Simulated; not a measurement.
# C2Cs2Pd, a composed functional: a self-consistent calculation at fixed positions

Program: an electronic-structure code (development build), plane waves with its own PAW datasets. The cell is a known structure type with other elements put in, at an estimated volume. It was generated, and needn't be a real material.

## Input

Lengths are in Å, energies in eV and positions fractional. Keys for the starting density, mixing and convergence are left out.

```yaml
crystal:
  lattice:
    - [5.6991162, 0.0, 0.0]
    - [-2.84955759, 4.93557964, 0.0]
    - [0.0, 0.0, 5.2935039]
  atoms:
    - { symbol: C, position: [0.0, 0.0, 0.3795] }
    - { symbol: C, position: [0.0, 0.0, 0.6205] }
    - { symbol: Cs, position: [0.3333, 0.6667, 0.2683] }
    - { symbol: Cs, position: [0.6667, 0.3333, 0.7317] }
    - { symbol: Pd, position: [0.0, 0.0, 0.0], spin: 1.0 }
kpoints:
  mp_grid: { grid: [2, 2, 2], shift: [0, 0, 0] }
magnetization:
  spin_polarized: true
scf:
  occupations: { method: fermi_dirac }
hamiltonian:
  pseudopotentials: { kind: paw }
  xc: { preset: r2scan0, exx: 0.366 }
basis:
  ecutwfc: 500
```

## Result

The hybrid ran on the mesh above. Its free energy and density were then corrected to a 4×4×4 mesh, by adding the change that an r2SCAN run showed between the two meshes.

- Free energy: -18860.1916 eV per cell, -3772.0383 eV per atom (its zero depends on the PAW datasets)
- Valence electrons: 44
- k-points at the start of the run: 6
- Spin: collinear, with every site's spin moment under 0.01 μB

Electrons near each atom are the smooth valence density's integral over a sphere (radii in Å: C 1.06, Cs 1.40, Pd 1.40). The spheres may overlap, only waves up to 11 Å⁻¹ are summed, and the values aren't ionic charges.

| Atom | Electrons |
|---|---|
| C 1 | 4.23 |
| C 2 | 4.23 |
| Cs 3 | 6.69 |
| Cs 4 | 6.69 |
| Pd 5 | 17.64 |

Long-wave Fourier components of the smooth valence density, as its integral over the cell times exp(-iG·r), in electrons:

| h k l | d, Å | Re | Im |
|---|---|---|---|
| 0 0 1 | 5.293 | 9.24 | 0.00 |
| 0 1 0 | 4.936 | 16.5 | 0.00 |
| 1 0 0 | 4.936 | 16.5 | 0.00 |
| 1 -1 0 | 4.936 | 16.5 | 0.00 |
| 0 1 1 | 3.610 | 16.8 | 0.00 |
| 0 1 -1 | 3.610 | 2.62 | 0.00 |
| 1 0 1 | 3.610 | 2.62 | 0.00 |
| 1 0 -1 | 3.610 | 16.8 | 0.00 |
| 1 -1 1 | 3.610 | 16.8 | 0.00 |
| 1 -1 -1 | 3.610 | 2.62 | 0.00 |
| 1 1 0 | 2.850 | 20.8 | 0.00 |
| 1 -2 0 | 2.850 | 20.8 | 0.00 |
| 2 -1 0 | 2.850 | 20.8 | 0.00 |
| 0 0 2 | 2.647 | 6.57 | 0.00 |

This state isn't known to be the ground state.
